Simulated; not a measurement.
# Tl3Se3Br, PBE: a self-consistent calculation at fixed positions

Program: an electronic-structure code (development build), plane waves with its own PAW datasets. The cell is a known structure type with other elements put in, then strained and with its atoms displaced. It was generated, and needn't be a real material.

## Input

Lengths are in Å, energies in eV and positions fractional. Keys for the starting density, mixing and convergence are left out.

```yaml
crystal:
  lattice:
    - [4.987788, 2.909225, 2.384587]
    - [-4.980858, 2.86314, 2.425655]
    - [-0.036447, -5.753351, 2.3822]
  atoms:
    - { symbol: Tl, position: [0.172485, 0.199969, 0.574632] }
    - { symbol: Tl, position: [0.573285, 0.207798, 0.16295] }
    - { symbol: Tl, position: [0.22768, 0.605129, 0.219238] }
    - { symbol: Se, position: [0.644077, 0.672375, 0.055349] }
    - { symbol: Se, position: [0.037117, 0.635781, 0.661278] }
    - { symbol: Se, position: [0.619766, 0.027279, 0.6459] }
    - { symbol: Br, position: [0.767449, 0.749028, 0.747511] }
kpoints:
  mp_grid: { grid: [3, 3, 3], shift: [0.5, 0.0, 0.0] }
magnetization:
  spin_polarized: false
scf:
  occupations: { method: fermi_dirac }
  lower_state_search: "off"
hamiltonian:
  pseudopotentials: { kind: paw }
  xc: pbe
basis:
  ecutwfc: 420
```

## Result

- Free energy: -53521.0768 eV per cell, -7645.8681 eV per atom (its zero depends on the PAW datasets)
- Energy extrapolated to zero smearing: -53521.0567 eV per cell
- Valence electrons: 94
- k-points at the start of the run: 14
- Spin: not polarised

Electrons near each atom are the smooth valence density's integral over a sphere (radii in Å: Tl 1.40, Se 1.40, Br 1.40). The spheres may overlap, only waves up to 11 Å⁻¹ are summed, and the values aren't ionic charges.

| Atom | Electrons |
|---|---|
| Tl 1 | 11.16 |
| Tl 2 | 11.16 |
| Tl 3 | 11.18 |
| Se 4 | 14.98 |
| Se 5 | 15.18 |
| Se 6 | 15.01 |
| Br 7 | 6.48 |

Long-wave Fourier components of the smooth valence density, as its integral over the cell times exp(-iG·r), in electrons:

| h k l | d, Å | Re | Im |
|---|---|---|---|
| 0 1 0 | 5.544 | -4.32 | 12.3 |
| 1 0 0 | 5.523 | -7.78 | 7.78 |
| 0 0 1 | 5.513 | -4.71 | 9.08 |
| 1 0 -1 | 5.007 | -9.73 | -0.85 |
| 1 -1 0 | 4.984 | -8.36 | 2.63 |
| 0 1 -1 | 4.967 | -6.92 | -0.22 |
| 1 -1 -1 | 3.720 | 9.86 | 1.04 |
| 1 1 -1 | 3.712 | 14.0 | 9.49 |
| 1 -1 1 | 3.675 | 13.0 | -4.44 |
| 0 1 1 | 3.327 | -14.3 | 19.4 |
| 1 1 0 | 3.326 | -20.3 | 17.8 |
| 1 0 1 | 3.306 | -19.6 | 23.3 |
| 2 0 -1 | 2.982 | -8.12 | -7.09 |
| 1 0 -2 | 2.978 | -9.91 | -0.59 |

This state isn't known to be the ground state.
